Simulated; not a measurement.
# Ce2Ni4, PBE: a self-consistent calculation at fixed positions

Program: an electronic-structure code (development build), plane waves with its own PAW datasets. The cell is a slab in vacuum. It was generated, and needn't be a real material.

## Input

Lengths are in Å, energies in eV and positions fractional. Keys for the starting density, mixing and convergence are left out.

```yaml
crystal:
  lattice:
    - [5.245957, 0.0, 0.0]
    - [2.546073, -8.68287, 0.0]
    - [0.0, 0.0, 12.694451]
  atoms:
    - { symbol: Ce, position: [0.128484, 0.197748, 0.074506] }
    - { symbol: Ce, position: [0.29837, 0.834271, 0.034231] }
    - { symbol: Ni, position: [0.711927, 0.522801, 0.050014] }
    - { symbol: Ni, position: [0.2061, 0.518395, 0.052754] }
    - { symbol: Ni, position: [0.850385, 0.743679, 0.139819] }
    - { symbol: Ni, position: [0.711075, 0.01732, 0.050351] }
kpoints:
  mp_grid: { grid: [4, 2, 1], shift: [0.5, 0.5, 0.0] }
magnetization:
  spin_polarized: false
scf:
  occupations: { method: fermi_dirac }
  lower_state_search: "off"
hamiltonian:
  pseudopotentials: { kind: paw }
  xc: pbe
basis:
  ecutwfc: 420
```

## Result

- Free energy: -36502.5318 eV per cell, -6083.7553 eV per atom (its zero depends on the PAW datasets)
- Energy extrapolated to zero smearing: -36502.1528 eV per cell
- Valence electrons: 96
- k-points at the start of the run: 4
- Spin: not polarised

Electrons near each atom are the smooth valence density's integral over a sphere (radii in Å: Ce 1.40, Ni 1.38). The spheres may overlap, only waves up to 11 Å⁻¹ are summed, and the values aren't ionic charges.

| Atom | Electrons |
|---|---|
| Ce 1 | 9.33 |
| Ce 2 | 9.34 |
| Ni 3 | 17.22 |
| Ni 4 | 17.23 |
| Ni 5 | 17.22 |
| Ni 6 | 17.25 |

Long-wave Fourier components of the smooth valence density, as its integral over the cell times exp(-iG·r), in electrons:

| h k l | d, Å | Re | Im |
|---|---|---|---|
| 0 0 1 | 12.694 | 82.7 | -37.9 |
| 0 1 0 | 8.683 | -9.31 | 19.1 |
| 0 1 1 | 7.167 | 2.99 | 16.7 |
| 0 1 -1 | 7.167 | -20.4 | 9.79 |
| 0 0 2 | 6.347 | 51.5 | -58.3 |
| 0 1 2 | 5.124 | 7.13 | 7.18 |
| 0 1 -2 | 5.124 | -21.2 | -5.69 |
| 1 0 0 | 5.034 | 9.20 | 15.6 |
| 1 1 0 | 5.009 | -14.9 | 12.0 |
| 1 0 1 | 4.679 | 15.7 | 3.07 |
| 1 0 -1 | 4.679 | -5.11 | 19.2 |
| 1 1 1 | 4.660 | -1.86 | 20.5 |
| 1 1 -1 | 4.660 | -17.2 | -2.59 |
| 0 2 0 | 4.341 | 21.2 | -10.8 |

This state isn't known to be the ground state.
